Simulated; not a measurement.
# Pd2BeAl3, PBE: a self-consistent calculation at fixed positions

Program: an electronic-structure code (development build), plane waves with its own PAW datasets. The cell is a known structure type with other elements put in, then strained and with its atoms displaced. It was generated, and needn't be a real material.

## Input

Lengths are in Å, energies in eV and positions fractional. Keys for the starting density, mixing and convergence are left out.

```yaml
crystal:
  lattice:
    - [2.421921, 4.474838, -0.003147]
    - [-2.521921, 4.532573, 0.11059]
    - [-0.088242, 0.048128, 3.986852]
  atoms:
    - { symbol: Pd, position: [0.318785, 0.35052, 0.999014] }
    - { symbol: Pd, position: [0.601569, 0.70269, 0.974551] }
    - { symbol: Be, position: [0.005746, 0.988516, 0.988036] }
    - { symbol: Al, position: [0.514144, 0.483352, 0.520063] }
    - { symbol: Al, position: [0.514273, 0.987643, 0.508801] }
    - { symbol: Al, position: [0.035419, 0.490415, 0.490359] }
kpoints:
  mp_grid: { grid: [4, 4, 5], shift: [0.0, 0.5, 0.0] }
magnetization:
  spin_polarized: false
scf:
  occupations: { method: fermi_dirac }
  lower_state_search: "off"
hamiltonian:
  pseudopotentials: { kind: paw }
  xc: pbe
basis:
  ecutwfc: 420
```

## Result

- Free energy: -15650.6610 eV per cell, -2608.4435 eV per atom (its zero depends on the PAW datasets)
- Energy extrapolated to zero smearing: -15650.6289 eV per cell
- Valence electrons: 47
- k-points at the start of the run: 40
- Spin: not polarised

Electrons near each atom are the smooth valence density's integral over a sphere (radii in Å: Pd 1.40, Be 1.31, Al 1.40). The spheres may overlap, only waves up to 11 Å⁻¹ are summed, and the values aren't ionic charges.

| Atom | Electrons |
|---|---|
| Pd 1 | 17.74 |
| Pd 2 | 17.70 |
| Be 3 | 1.27 |
| Al 4 | 2.69 |
| Al 5 | 2.82 |
| Al 6 | 2.73 |

Long-wave Fourier components of the smooth valence density, as its integral over the cell times exp(-iG·r), in electrons:

| h k l | d, Å | Re | Im |
|---|---|---|---|
| 1 1 0 | 4.502 | -12.4 | -0.68 |
| 0 1 0 | 4.371 | -13.2 | 2.13 |
| 1 0 0 | 4.291 | -18.0 | -4.63 |
| 0 0 1 | 3.983 | 25.0 | 2.56 |
| 0 1 1 | 3.022 | -11.1 | 1.13 |
| 1 1 1 | 3.018 | -6.82 | -1.33 |
| 1 0 -1 | 2.961 | -12.0 | -2.05 |
| 1 1 -1 | 2.949 | -10.1 | -0.20 |
| 1 0 1 | 2.880 | -13.8 | -5.19 |
| 0 1 -1 | 2.872 | -7.38 | 2.17 |
| 1 2 0 | 2.590 | 20.4 | -1.78 |
| 2 1 0 | 2.540 | 18.4 | 6.41 |
| 1 -1 0 | 2.470 | 17.4 | 7.73 |
| 2 2 0 | 2.251 | -11.3 | -1.91 |

This state isn't known to be the ground state.
